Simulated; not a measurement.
# Cs2InAgBr6, r2SCAN: a self-consistent calculation at fixed positions

Program: an electronic-structure code (development build), plane waves with its own PAW datasets. The cell is a known structure type with other elements put in, at an estimated volume. It was generated, and needn't be a real material.

## Input

Lengths are in Å, energies in eV and positions fractional. Keys for the starting density, mixing and convergence are left out.

```yaml
crystal:
  lattice:
    - [0.0, 5.403974, 5.403974]
    - [5.403974, 0.0, 5.403974]
    - [5.403974, 5.403974, 0.0]
  atoms:
    - { symbol: Cs, position: [0.25, 0.25, 0.25] }
    - { symbol: Cs, position: [0.75, 0.75, 0.75] }
    - { symbol: In, position: [0.0, 0.0, 0.0] }
    - { symbol: Ag, position: [0.5, 0.5, 0.5] }
    - { symbol: Br, position: [0.76021, 0.23979, 0.23979] }
    - { symbol: Br, position: [0.23979, 0.76021, 0.23979] }
    - { symbol: Br, position: [0.23979, 0.76021, 0.76021] }
    - { symbol: Br, position: [0.76021, 0.23979, 0.76021] }
    - { symbol: Br, position: [0.23979, 0.23979, 0.76021] }
    - { symbol: Br, position: [0.76021, 0.76021, 0.23979] }
kpoints:
  mp_grid: { grid: [3, 3, 3], shift: [0.0, 0.0, 0.0] }
magnetization:
  spin_polarized: false
scf:
  occupations: { method: fermi_dirac }
  lower_state_search: "off"
hamiltonian:
  pseudopotentials: { kind: paw }
  xc: r2scan
basis:
  ecutwfc: 500
```

## Result

- Free energy: -41358.1916 eV per cell, -4135.8192 eV per atom (its zero depends on the PAW datasets)
- Energy extrapolated to zero smearing: -41358.1910 eV per cell
- Valence electrons: 92
- k-points at the start of the run: 4
- Spin: not polarised

Electrons near each atom are the smooth valence density's integral over a sphere (radii in Å: Cs 1.40, In 1.40, Ag 1.40, Br 1.40). The spheres may overlap, only waves up to 11 Å⁻¹ are summed, and the values aren't ionic charges.

| Atom | Electrons |
|---|---|
| Cs 1 | 6.68 |
| Cs 2 | 6.68 |
| In 3 | 11.47 |
| Ag 4 | 17.89 |
| Br 5 | 6.17 |
| Br 6 | 6.17 |
| Br 7 | 6.17 |
| Br 8 | 6.17 |
| Br 9 | 6.17 |
| Br 10 | 6.17 |

Long-wave Fourier components of the smooth valence density, as its integral over the cell times exp(-iG·r), in electrons:

| h k l | d, Å | Re | Im |
|---|---|---|---|
| 0 0 1 | 6.240 | -3.79 | 0.00 |
| 0 1 0 | 6.240 | -3.79 | 0.00 |
| 1 0 0 | 6.240 | -3.79 | 0.00 |
| 1 1 1 | 6.240 | -3.79 | 0.00 |
| 0 1 1 | 5.404 | 25.6 | 0.00 |
| 1 0 1 | 5.404 | 25.6 | 0.00 |
| 1 1 0 | 5.404 | 25.6 | 0.00 |
| 1 1 2 | 3.821 | 24.1 | 0.00 |
| 1 2 1 | 3.821 | 24.1 | 0.00 |
| 1 -1 0 | 3.821 | 24.1 | 0.00 |
| 2 1 1 | 3.821 | 24.1 | 0.00 |
| 0 1 -1 | 3.821 | 24.1 | 0.00 |
| 1 0 -1 | 3.821 | 24.1 | 0.00 |
| 0 2 1 | 3.259 | -5.82 | 0.00 |

This state isn't known to be the ground state.
